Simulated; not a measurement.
# Yb4Zn4Sn4Cd, r2SCAN +U: a self-consistent calculation at fixed positions

Program: an electronic-structure code (development build), plane waves with its own PAW datasets. The cell is a crystal's, with a point defect. It was generated, and needn't be a real material.

## Input

Lengths are in Å, energies in eV and positions fractional. Keys for the starting density, mixing and convergence are left out.

```yaml
crystal:
  lattice:
    - [7.119524, 4.200968, -0.061695]
    - [-2.36979, 4.195105, -0.065053]
    - [0.0027, -0.119235, 7.544907]
  atoms:
    - { symbol: Yb, position: [0.997399, 0.993805, 0.231642] }
    - { symbol: Yb, position: [0.464995, 0.484232, 0.232248] }
    - { symbol: Yb, position: [0.994309, 0.050777, 0.765403] }
    - { symbol: Yb, position: [0.478699, 0.482202, 0.728329] }
    - { symbol: Zn, position: [0.15661, 0.496047, 0.060799] }
    - { symbol: Zn, position: [0.668926, 0.988915, 0.069076] }
    - { symbol: Zn, position: [0.336862, 0.031072, 0.564935] }
    - { symbol: Zn, position: [0.821993, 0.533211, 0.567418] }
    - { symbol: Sn, position: [0.167164, 0.50716, 0.464567] }
    - { symbol: Sn, position: [0.682549, 0.007519, 0.473183] }
    - { symbol: Sn, position: [0.338578, 0.017563, 0.95795] }
    - { symbol: Sn, position: [0.826255, 0.485057, 0.967801] }
    - { symbol: Cd, position: [0.633028, 0.968824, 0.805364] }
kpoints:
  mp_grid: { grid: [2, 4, 3], shift: [0.5, 0.5, 0.5] }
magnetization:
  spin_polarized: false
scf:
  occupations: { method: fermi_dirac }
hamiltonian:
  pseudopotentials: { kind: paw }
  xc: r2scan
  hubbard:
    projectors: all-electron-ortho-atomic
    sites: [{ species: Yb, l: f, u_eff: 5.67 }]
basis:
  ecutwfc: 500
```

## Result

- Free energy: -100949.4605 eV per cell, -7765.3431 eV per atom (its zero depends on the PAW datasets)
- Energy extrapolated to zero smearing: -100949.4128 eV per cell
- Valence electrons: 220
- k-points at the start of the run: 12
- Spin: not polarised

Electrons near each atom are the smooth valence density's integral over a sphere (radii in Å: Yb 1.40, Zn 1.40, Sn 1.40, Cd 1.40). The spheres may overlap, only waves up to 11 Å⁻¹ are summed, and the values aren't ionic charges.

| Atom | Electrons |
|---|---|
| Yb 1 | 22.11 |
| Yb 2 | 22.10 |
| Yb 3 | 22.16 |
| Yb 4 | 22.27 |
| Zn 5 | 11.23 |
| Zn 6 | 11.98 |
| Zn 7 | 11.24 |
| Zn 8 | 11.21 |
| Sn 9 | 12.32 |
| Sn 10 | 12.41 |
| Sn 11 | 12.40 |
| Sn 12 | 12.36 |
| Cd 13 | 19.52 |

Eigenvalues of the Hubbard occupation matrices (for one spin):

- Yb 1 4f: 0.99 1.00 1.00 1.00 1.00 1.00 1.00
- Yb 2 4f: 0.99 1.00 1.00 1.00 1.00 1.00 1.00
- Yb 3 4f: 0.99 0.99 1.00 1.00 1.00 1.00 1.00
- Yb 4 4f: 0.99 0.99 0.99 1.00 1.00 1.00 1.00

Long-wave Fourier components of the smooth valence density, as its integral over the cell times exp(-iG·r), in electrons:

| h k l | d, Å | Re | Im |
|---|---|---|---|
| 1 0 0 | 8.264 | -11.8 | 9.21 |
| 0 0 1 | 7.542 | 10.3 | 18.6 |
| 1 0 -1 | 5.612 | 15.1 | 16.9 |
| 1 0 1 | 5.531 | -13.1 | -8.36 |
| 0 1 0 | 4.816 | 15.7 | -8.28 |
| 1 1 0 | 4.195 | 19.5 | 18.4 |
| 2 0 0 | 4.132 | 30.7 | -0.45 |
| 1 -1 0 | 4.128 | 32.0 | 21.1 |
| 0 1 -1 | 4.110 | 4.49 | -15.5 |
| 0 1 1 | 4.010 | 13.8 | 13.2 |
| 0 0 2 | 3.771 | -22.9 | -11.5 |
| 1 1 -1 | 3.716 | -19.0 | 10.0 |
| 2 0 -1 | 3.647 | 9.02 | -2.10 |
| 1 -1 1 | 3.646 | 1.31 | -3.16 |

This state isn't known to be the ground state.
